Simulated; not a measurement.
# La2Os4, r2SCAN: a self-consistent calculation at fixed positions

Program: an electronic-structure code (development build), plane waves with its own PAW datasets. The cell matches entry 1537657 of the Crystallography Open Database, at 0.980 times its volume per atom.

## Input

Lengths are in Å, energies in eV and positions fractional. Keys for the starting density, mixing and convergence are left out.

```yaml
crystal:
  lattice:
    - [0.0, 3.8450607, 3.8450607]
    - [3.8450607, 0.0, 3.8450607]
    - [3.8450607, 3.8450607, 0.0]
  atoms:
    - { symbol: La, position: [0.0, 0.0, 0.0] }
    - { symbol: La, position: [0.25, 0.25, 0.25] }
    - { symbol: Os, position: [0.625, 0.625, 0.625] }
    - { symbol: Os, position: [0.125, 0.625, 0.625] }
    - { symbol: Os, position: [0.625, 0.625, 0.125] }
    - { symbol: Os, position: [0.625, 0.125, 0.625] }
kpoints:
  mp_grid: { grid: [4, 4, 4], shift: [0.0, 0.0, 0.0] }
magnetization:
  spin_polarized: false
scf:
  occupations: { method: gaussian, width: 0.0432 }
  lower_state_search: "off"
hamiltonian:
  pseudopotentials: { kind: paw }
  xc: r2scan
basis:
  ecutwfc: 500
```

## Result

- Free energy: -58120.0369 eV per cell, -9686.6728 eV per atom (its zero depends on the PAW datasets)
- Energy extrapolated to zero smearing: -58120.0342 eV per cell
- Valence electrons: 86
- k-points at the start of the run: 8
- Spin: not polarised

Electrons near each atom are the smooth valence density's integral over a sphere (radii in Å: La 1.40, Os 1.40). The spheres may overlap, only waves up to 11 Å⁻¹ are summed, and the values aren't ionic charges.

| Atom | Electrons |
|---|---|
| La 1 | 8.41 |
| La 2 | 8.41 |
| Os 3 | 14.95 |
| Os 4 | 14.95 |
| Os 5 | 14.95 |
| Os 6 | 14.95 |

Long-wave Fourier components of the smooth valence density, as its integral over the cell times exp(-iG·r), in electrons:

| h k l | d, Å | Re | Im |
|---|---|---|---|
| 0 0 1 | 4.440 | -10.6 | 10.6 |
| 0 1 0 | 4.440 | -10.6 | 10.6 |
| 1 0 0 | 4.440 | -10.6 | 10.6 |
| 1 1 1 | 4.440 | -10.6 | -10.6 |
| 0 1 -1 | 2.719 | 6.46 | 0.00 |
| 1 0 -1 | 2.719 | 6.46 | 0.00 |
| 1 1 2 | 2.719 | 6.46 | 0.00 |
| 1 2 1 | 2.719 | 6.46 | 0.00 |
| 1 -1 0 | 2.719 | 6.46 | 0.00 |
| 2 1 1 | 2.719 | 6.46 | 0.00 |
| 1 1 -1 | 2.319 | 11.6 | -11.6 |
| 1 2 0 | 2.319 | 11.6 | 11.6 |
| 2 1 0 | 2.319 | 11.6 | 11.6 |
| 2 2 1 | 2.319 | 11.6 | -11.6 |

This state isn't known to be the ground state.
